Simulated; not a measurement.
# Lu2Ti4O8, r2SCAN: a self-consistent calculation at fixed positions

Program: an electronic-structure code (development build), plane waves with its own PAW datasets. The cell is a known structure type with other elements put in, at an estimated volume. It was generated, and needn't be a real material.

## Input

Lengths are in Å, energies in eV and positions fractional. Keys for the starting density, mixing and convergence are left out.

```yaml
crystal:
  lattice:
    - [0.0, 4.496562, 4.496562]
    - [4.496562, 0.0, 4.496562]
    - [4.496562, 4.496562, 0.0]
  atoms:
    - { symbol: Lu, position: [0.0, 0.0, 0.0] }
    - { symbol: Lu, position: [0.25, 0.25, 0.25] }
    - { symbol: Ti, position: [0.625, 0.625, 0.625] }
    - { symbol: Ti, position: [0.125, 0.625, 0.625] }
    - { symbol: Ti, position: [0.625, 0.625, 0.125] }
    - { symbol: Ti, position: [0.625, 0.125, 0.625] }
    - { symbol: O, position: [0.39, 0.39, 0.39] }
    - { symbol: O, position: [0.42, 0.86, 0.86] }
    - { symbol: O, position: [0.39, 0.39, 0.83] }
    - { symbol: O, position: [0.86, 0.42, 0.86] }
    - { symbol: O, position: [0.83, 0.39, 0.39] }
    - { symbol: O, position: [0.86, 0.86, 0.86] }
    - { symbol: O, position: [0.39, 0.83, 0.39] }
    - { symbol: O, position: [0.86, 0.86, 0.42] }
kpoints:
  mp_grid: { grid: [4, 4, 4], shift: [0.0, 0.0, 0.0] }
magnetization:
  spin_polarized: false
scf:
  occupations: { method: gaussian, width: 0.1865 }
  lower_state_search: "off"
hamiltonian:
  pseudopotentials: { kind: paw }
  xc: r2scan
basis:
  ecutwfc: 500
```

## Result

- Free energy: -44074.9130 eV per cell, -3148.2081 eV per atom (its zero depends on the PAW datasets)
- Energy extrapolated to zero smearing: -44074.8244 eV per cell
- Valence electrons: 146
- k-points at the start of the run: 8
- Spin: not polarised

Electrons near each atom are the smooth valence density's integral over a sphere (radii in Å: Lu 1.40, Ti 1.40, O 0.95). The spheres may overlap, only waves up to 11 Å⁻¹ are summed, and the values aren't ionic charges.

| Atom | Electrons |
|---|---|
| Lu 1 | 23.02 |
| Lu 2 | 23.02 |
| Ti 3 | 11.16 |
| Ti 4 | 11.16 |
| Ti 5 | 11.16 |
| Ti 6 | 11.16 |
| O 7 | 5.76 |
| O 8 | 5.76 |
| O 9 | 5.76 |
| O 10 | 5.76 |
| O 11 | 5.76 |
| O 12 | 5.76 |
| O 13 | 5.76 |
| O 14 | 5.76 |

Long-wave Fourier components of the smooth valence density, as its integral over the cell times exp(-iG·r), in electrons:

| h k l | d, Å | Re | Im |
|---|---|---|---|
| 0 0 1 | 5.192 | 3.15 | -3.15 |
| 0 1 0 | 5.192 | 3.15 | -3.15 |
| 1 0 0 | 5.192 | 3.15 | -3.15 |
| 1 1 1 | 5.192 | 3.15 | 3.15 |
| 1 2 1 | 3.179 | 36.7 | 0.00 |
| 2 1 1 | 3.179 | 36.7 | 0.00 |
| 0 1 -1 | 3.179 | 36.7 | 0.00 |
| 1 0 -1 | 3.179 | 36.7 | 0.00 |
| 1 1 2 | 3.179 | 36.7 | 0.00 |
| 1 -1 0 | 3.179 | 36.7 | 0.00 |
| 0 1 2 | 2.712 | 24.6 | 24.6 |
| 0 2 1 | 2.712 | 24.6 | 24.6 |
| 1 0 2 | 2.712 | 24.6 | 24.6 |
| 1 1 -1 | 2.712 | 24.6 | -24.6 |

This state isn't known to be the ground state.
